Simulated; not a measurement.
# La2SiBaO6, a composed functional: a self-consistent calculation at fixed positions

Program: an electronic-structure code (development build), plane waves with its own PAW datasets. The cell is a known structure type with other elements put in, at an estimated volume. It was generated, and needn't be a real material.

## Input

Lengths are in Å, energies in eV and positions fractional. Keys for the starting density, mixing and convergence are left out.

```yaml
crystal:
  lattice:
    - [2.89558, 1.671762, 4.667774]
    - [-2.89558, 1.671762, 4.667774]
    - [0.0, -3.343524, 4.667774]
  atoms:
    - { symbol: La, position: [0.752, 0.752, 0.752] }
    - { symbol: Si, position: [0.503, 0.503, 0.503] }
    - { symbol: Ba, position: [0.0, 0.0, 0.0] }
    - { symbol: O, position: [0.69, 0.255, 0.789] }
    - { symbol: O, position: [0.789, 0.69, 0.255] }
    - { symbol: O, position: [0.255, 0.789, 0.69] }
    - { symbol: O, position: [0.208, 0.324, 0.735] }
    - { symbol: O, position: [0.735, 0.208, 0.324] }
    - { symbol: O, position: [0.324, 0.735, 0.208] }
    - { symbol: La, position: [0.248, 0.248, 0.248] }
kpoints:
  mp_grid: { grid: [2, 2, 2], shift: [0, 0, 0] }
magnetization:
  spin_polarized: false
scf:
  occupations: { method: fermi_dirac }
hamiltonian:
  pseudopotentials: { kind: paw }
  xc:
    exchange: pbe
    correlation: pbe
    exx: [{ coeff: 0.299, omega: 0.67 }, { coeff: 0.059 }]
basis:
  ecutwfc: 420
```

## Result

The hybrid ran on the mesh above. Its free energy and density were then corrected to a 4×4×4 mesh, by adding the change that a PBE run showed between the two meshes.

- Free energy: -22511.2513 eV per cell, -2251.1251 eV per atom (its zero depends on the PAW datasets)
- Valence electrons: 72
- k-points at the start of the run: 4
- Spin: not polarised

Electrons near each atom are the smooth valence density's integral over a sphere (radii in Å: La 1.40, Si 1.40, Ba 1.40, O 0.95). The spheres may overlap, only waves up to 11 Å⁻¹ are summed, and the values aren't ionic charges.

| Atom | Electrons |
|---|---|
| La 1 | 8.00 |
| Si 2 | 4.33 |
| Ba 3 | 8.31 |
| O 4 | 5.76 |
| O 5 | 5.76 |
| O 6 | 5.76 |
| O 7 | 5.75 |
| O 8 | 5.75 |
| O 9 | 5.75 |
| La 10 | 7.97 |

Long-wave Fourier components of the smooth valence density, as its integral over the cell times exp(-iG·r), in electrons:

| h k l | d, Å | Re | Im |
|---|---|---|---|
| 0 0 1 | 4.722 | 2.03 | 0.24 |
| 0 1 0 | 4.722 | 2.03 | 0.24 |
| 1 0 0 | 4.722 | 2.03 | 0.24 |
| 1 1 1 | 4.668 | 0.31 | 0.07 |
| 1 1 0 | 4.077 | 5.02 | 0.58 |
| 0 1 1 | 4.077 | 5.02 | 0.58 |
| 1 0 1 | 4.077 | 5.02 | 0.58 |
| 0 1 -1 | 2.896 | 1.89 | 0.78 |
| 1 0 -1 | 2.896 | 1.89 | -0.78 |
| 1 -1 0 | 2.896 | 1.89 | 0.78 |
| 1 1 2 | 2.871 | 3.84 | 0.48 |
| 1 2 1 | 2.871 | 3.84 | 0.48 |
| 2 1 1 | 2.871 | 3.84 | 0.48 |
| 1 1 -1 | 2.468 | 2.99 | -0.65 |

This state isn't known to be the ground state.
